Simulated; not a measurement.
# O7Zn2V2, r2SCAN: a self-consistent calculation at fixed positions

Program: an electronic-structure code (development build), plane waves with its own PAW datasets. The cell is strained, with displaced atoms. It was generated, and needn't be a real material.

## Input

Lengths are in Å, energies in eV and positions fractional. Keys for the starting density, mixing and convergence are left out.

```yaml
crystal:
  lattice:
    - [3.42415735, 4.15186938, -0.02016495]
    - [3.40935601, -4.13971106, -0.00288724]
    - [1.57124378, 0.0125509, -4.60875793]
  atoms:
    - { symbol: O, position: [0.40447646, 0.40482311, 0.79172014] }
    - { symbol: O, position: [0.57758085, 0.60754901, 0.21491857] }
    - { symbol: O, position: [0.37840648, 0.0749973, 0.2889794] }
    - { symbol: O, position: [0.94013499, 0.62716419, 0.70151028] }
    - { symbol: O, position: [0.64180455, 0.93614573, 0.71387618] }
    - { symbol: O, position: [0.06381406, 0.36214838, 0.29110308] }
    - { symbol: Zn, position: [0.3137386, 0.68125506, 0.50559596] }
    - { symbol: Zn, position: [0.68899363, 0.32677297, 0.50598149] }
    - { symbol: V, position: [0.22380143, 0.20618117, 0.09655983], spin: 2.0 }
    - { symbol: V, position: [0.77753486, 0.78386758, 0.90429943], spin: 2.0 }
    - { symbol: O, position: [0.9993515, 0.00328546, 0.00640747] }
kpoints:
  mp_grid: { grid: [4, 4, 4], shift: [0.0, 0.5, 0.0] }
magnetization:
  spin_polarized: true
scf:
  occupations: { method: fermi_dirac }
hamiltonian:
  pseudopotentials: { kind: paw }
  xc: r2scan
basis:
  ecutwfc: 500
```

## Result

- Free energy: -16469.3867 eV per cell, -1497.2170 eV per atom (its zero depends on the PAW datasets)
- Energy extrapolated to zero smearing: -16469.3867 eV per cell
- Valence electrons: 92
- k-points at the start of the run: 32
- Spin: collinear, with every site's spin moment under 0.01 μB

Electrons near each atom are the smooth valence density's integral over a sphere (radii in Å: O 0.95, Zn 1.40, V 1.40). The spheres may overlap, only waves up to 11 Å⁻¹ are summed, and the values aren't ionic charges.

| Atom | Electrons |
|---|---|
| O 1 | 5.91 |
| O 2 | 5.88 |
| O 3 | 5.96 |
| O 4 | 5.83 |
| O 5 | 6.00 |
| O 6 | 5.85 |
| Zn 7 | 11.53 |
| Zn 8 | 11.33 |
| V 9 | 16.55 |
| V 10 | 16.18 |
| O 11 | 5.93 |

Long-wave Fourier components of the smooth valence density, as the integral over the cell of the density times exp(-iG·r), in electrons:

| h k l | d, Å | Re | Im |
|---|---|---|---|
| 1 0 0 | 5.101 | -5.30 | -0.14 |
| 0 1 0 | 5.091 | -4.73 | -0.01 |
| 0 0 1 | 4.603 | -0.54 | 0.32 |
| 1 -1 0 | 4.146 | 15.7 | 0.49 |
| 1 0 1 | 3.969 | -4.81 | 0.03 |
| 0 1 1 | 3.951 | -1.09 | -1.33 |
| 1 1 0 | 3.230 | -7.35 | -0.35 |
| 1 1 1 | 3.175 | -39.6 | 0.66 |
| 1 -1 1 | 3.087 | 33.0 | -0.44 |
| 1 -1 -1 | 3.074 | 33.0 | 0.93 |
| 0 1 -1 | 3.050 | 27.3 | 0.78 |
| 1 0 -1 | 3.046 | 25.0 | -0.62 |
| 2 0 0 | 2.551 | -11.8 | 0.70 |
| 0 2 0 | 2.546 | -11.5 | -1.07 |

This state isn't known to be the ground state.
